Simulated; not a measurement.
# Tm2Ge4, PBE: a self-consistent calculation at fixed positions

Program: an electronic-structure code (development build), plane waves with its own PAW datasets. The cell is strained, with displaced atoms. It was generated, and needn't be a real material.

## Input

Lengths are in Å, energies in eV and positions fractional. Keys for the starting density, mixing and convergence are left out.

```yaml
crystal:
  lattice:
    - [4.119216, 0.050022, -0.035798]
    - [1.961248, -7.407975, -0.207711]
    - [0.034574, -0.093231, -3.866035]
  atoms:
    - { symbol: Tm, position: [0.104909, 0.792171, 0.745026] }
    - { symbol: Tm, position: [0.898438, 0.199298, 0.238293] }
    - { symbol: Ge, position: [0.757887, 0.509594, 0.728927] }
    - { symbol: Ge, position: [0.237053, 0.501717, 0.24459] }
    - { symbol: Ge, position: [0.47991, 0.106258, 0.767542] }
    - { symbol: Ge, position: [0.556801, 0.899245, 0.25188] }
kpoints:
  mp_grid: { grid: [5, 3, 5], shift: [0.0, 0.5, 0.0] }
magnetization:
  spin_polarized: true
scf:
  occupations: { method: fermi_dirac }
hamiltonian:
  pseudopotentials: { kind: paw }
  xc: pbe
basis:
  ecutwfc: 420
```

## Result

- Free energy: -43005.5652 eV per cell, -7167.5942 eV per atom (its zero depends on the PAW datasets)
- Energy extrapolated to zero smearing: -43005.3347 eV per cell
- Valence electrons: 102
- k-points at the start of the run: 38
- Spin: collinear
- Total spin moment of the cell: about 2.8 μB

Electrons near each atom are the smooth valence density's integral over a sphere (radii in Å: Tm 1.40, Ge 1.40). The spheres may overlap, only waves up to 11 Å⁻¹ are summed, and the values aren't ionic charges. The spin moments are the program's own, from other spheres that don't overlap.

| Atom | Electrons | Spin moment, μB |
|---|---|---|
| Tm 1 | 20.98 | 1.44 |
| Tm 2 | 20.98 | 1.44 |
| Ge 3 | 12.87 | -0.01 |
| Ge 4 | 12.86 | -0.01 |
| Ge 5 | 13.18 | -0.01 |
| Ge 6 | 13.17 | -0.01 |

Long-wave Fourier components of the smooth valence density, as the integral over the cell of the density times exp(-iG·r), in electrons:

| h k l | d, Å | Re | Im |
|---|---|---|---|
| 0 1 0 | 7.424 | 6.95 | 0.90 |
| 1 0 0 | 3.995 | 8.85 | 2.20 |
| 1 1 0 | 3.942 | 6.97 | 3.23 |
| 0 0 1 | 3.862 | 0.75 | -0.11 |
| 0 2 0 | 3.712 | -2.10 | -3.31 |
| 0 1 1 | 3.498 | -18.3 | -3.62 |
| 0 1 -1 | 3.358 | 22.0 | -1.51 |
| 1 -1 0 | 3.207 | -24.8 | 1.64 |
| 1 2 0 | 3.126 | -17.9 | 0.87 |
| 1 1 1 | 2.802 | -6.77 | 1.58 |
| 1 0 1 | 2.783 | 3.68 | -1.67 |
| 1 0 -1 | 2.770 | -4.53 | 0.16 |
| 0 2 1 | 2.746 | 1.07 | -3.54 |
| 1 1 -1 | 2.717 | 6.37 | 0.75 |

This state isn't known to be the ground state. An open f shell has many self-consistent states, and a run often ends in a higher one.
